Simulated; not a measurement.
# NdB6, PBE: a self-consistent calculation at fixed positions

Program: an electronic-structure code (development build), plane waves with its own PAW datasets. The cell is strained, with displaced atoms. It was generated, and needn't be a real material.

## Input

Lengths are in Å, energies in eV and positions fractional. Keys for the starting density, mixing and convergence are left out.

```yaml
crystal:
  lattice:
    - [4.070605, -0.055772, 0.007652]
    - [-0.055772, 3.989528, -0.076096]
    - [0.007652, -0.076096, 4.137297]
  atoms:
    - { symbol: Nd, position: [0.004181, 0.009922, 0.012966] }
    - { symbol: B, position: [0.251622, 0.488248, 0.480136] }
    - { symbol: B, position: [0.533252, 0.229196, 0.507905] }
    - { symbol: B, position: [0.785508, 0.446039, 0.491962] }
    - { symbol: B, position: [0.50318, 0.807207, 0.490654] }
    - { symbol: B, position: [0.528414, 0.543221, 0.13745] }
    - { symbol: B, position: [0.515752, 0.521353, 0.781026] }
kpoints:
  mp_grid: { grid: [5, 5, 4], shift: [0.5, 0.0, 0.5] }
magnetization:
  spin_polarized: false
scf:
  occupations: { method: fermi_dirac }
  lower_state_search: "off"
hamiltonian:
  pseudopotentials: { kind: paw }
  xc: pbe
basis:
  ecutwfc: 420
```

## Result

- Free energy: -8264.6256 eV per cell, -1180.6608 eV per atom (its zero depends on the PAW datasets)
- Energy extrapolated to zero smearing: -8264.3557 eV per cell
- Valence electrons: 32
- k-points at the start of the run: 50
- Spin: not polarised

Electrons near each atom are the smooth valence density's integral over a sphere (radii in Å: Nd 1.40, B 1.15). The spheres may overlap, only waves up to 11 Å⁻¹ are summed, and the values aren't ionic charges.

| Atom | Electrons |
|---|---|
| Nd 1 | 11.53 |
| B 2 | 3.78 |
| B 3 | 4.30 |
| B 4 | 3.91 |
| B 5 | 3.67 |
| B 6 | 3.53 |
| B 7 | 4.19 |

Long-wave Fourier components of the smooth valence density, as the integral over the cell of the density times exp(-iG·r), in electrons:

| h k l | d, Å | Re | Im |
|---|---|---|---|
| 0 0 1 | 4.135 | 2.51 | -0.65 |
| 1 0 0 | 4.069 | 1.33 | 0.77 |
| 0 1 0 | 3.986 | 1.97 | -0.71 |
| 0 1 -1 | 2.925 | 7.01 | 1.35 |
| 1 0 1 | 2.905 | 7.48 | -1.20 |
| 1 0 -1 | 2.896 | 7.61 | 0.64 |
| 1 -1 0 | 2.888 | 7.39 | 0.59 |
| 0 1 1 | 2.818 | 6.91 | -0.06 |
| 1 1 0 | 2.809 | 8.10 | -1.26 |
| 1 -1 1 | 2.401 | 6.93 | 0.11 |
| 1 1 -1 | 2.350 | 5.48 | -0.81 |
| 1 -1 -1 | 2.336 | 6.06 | 0.23 |
| 1 1 1 | 2.298 | 4.92 | -0.81 |
| 0 0 2 | 2.067 | 5.36 | -0.70 |

This state isn't known to be the ground state. Spin polarisation was switched off, and a magnetic state may lie much lower.
